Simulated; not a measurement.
# KF, HSE06: a self-consistent calculation at fixed positions

Program: an electronic-structure code (development build), plane waves with its own PAW datasets. The cell is strained, with displaced atoms. It was generated, and needn't be a real material.

## Input

Lengths are in Å, energies in eV and positions fractional. Keys for the starting density, mixing and convergence are left out.

```yaml
crystal:
  lattice:
    - [-0.01699, 2.796975, 2.75895]
    - [2.694342, 0.035416, 2.706544]
    - [2.740288, 2.790515, -0.01053]
  atoms:
    - { symbol: K, position: [0.94049, 0.052498, 0.054444] }
    - { symbol: F, position: [0.459976, 0.613616, 0.413935] }
kpoints:
  mp_grid: { grid: [3, 4, 3], shift: [0, 0, 0] }
magnetization:
  spin_polarized: false
scf:
  occupations: { method: gaussian, width: 0.2791 }
hamiltonian:
  pseudopotentials: { kind: paw }
  xc: hse06
basis:
  ecutwfc: 420
```

## Result

The hybrid ran on the mesh above. Its free energy and density were then corrected to a 6×6×6 mesh, by adding the change that a PBE run showed between the two meshes.

- Free energy: -2349.3712 eV per cell, -1174.6856 eV per atom (its zero depends on the PAW datasets)
- Valence electrons: 16
- k-points at the start of the run: 19
- Spin: not polarised

Electrons near each atom are the smooth valence density's integral over a sphere (radii in Å: K 1.40, F 0.96). The spheres may overlap, only waves up to 11 Å⁻¹ are summed, and the values aren't ionic charges.

| Atom | Electrons |
|---|---|
| K 1 | 7.87 |
| F 2 | 6.73 |

Long-wave Fourier components of the smooth valence density, as its integral over the cell times exp(-iG·r), in electrons:

| h k l | d, Å | Re | Im |
|---|---|---|---|
| 1 0 0 | 3.200 | -0.64 | 0.51 |
| 0 0 1 | 3.191 | 0.08 | -4.78 |
| 1 1 1 | 3.173 | -0.68 | -2.02 |
| 0 1 0 | 3.120 | 0.64 | 2.05 |
| 1 0 1 | 2.776 | 8.50 | 3.99 |
| 1 1 0 | 2.737 | 9.42 | -2.18 |
| 0 1 1 | 2.725 | 8.86 | -3.79 |
| 2 1 1 | 1.964 | 6.52 | 1.48 |
| 1 1 2 | 1.955 | 5.42 | 0.58 |
| 1 0 -1 | 1.954 | 5.84 | 0.73 |
| 1 -1 0 | 1.934 | 4.28 | 4.93 |
| 0 1 -1 | 1.934 | 3.94 | -3.62 |
| 1 2 1 | 1.909 | 5.20 | -3.81 |
| 2 1 2 | 1.677 | -0.13 | -2.92 |

This state isn't known to be the ground state.
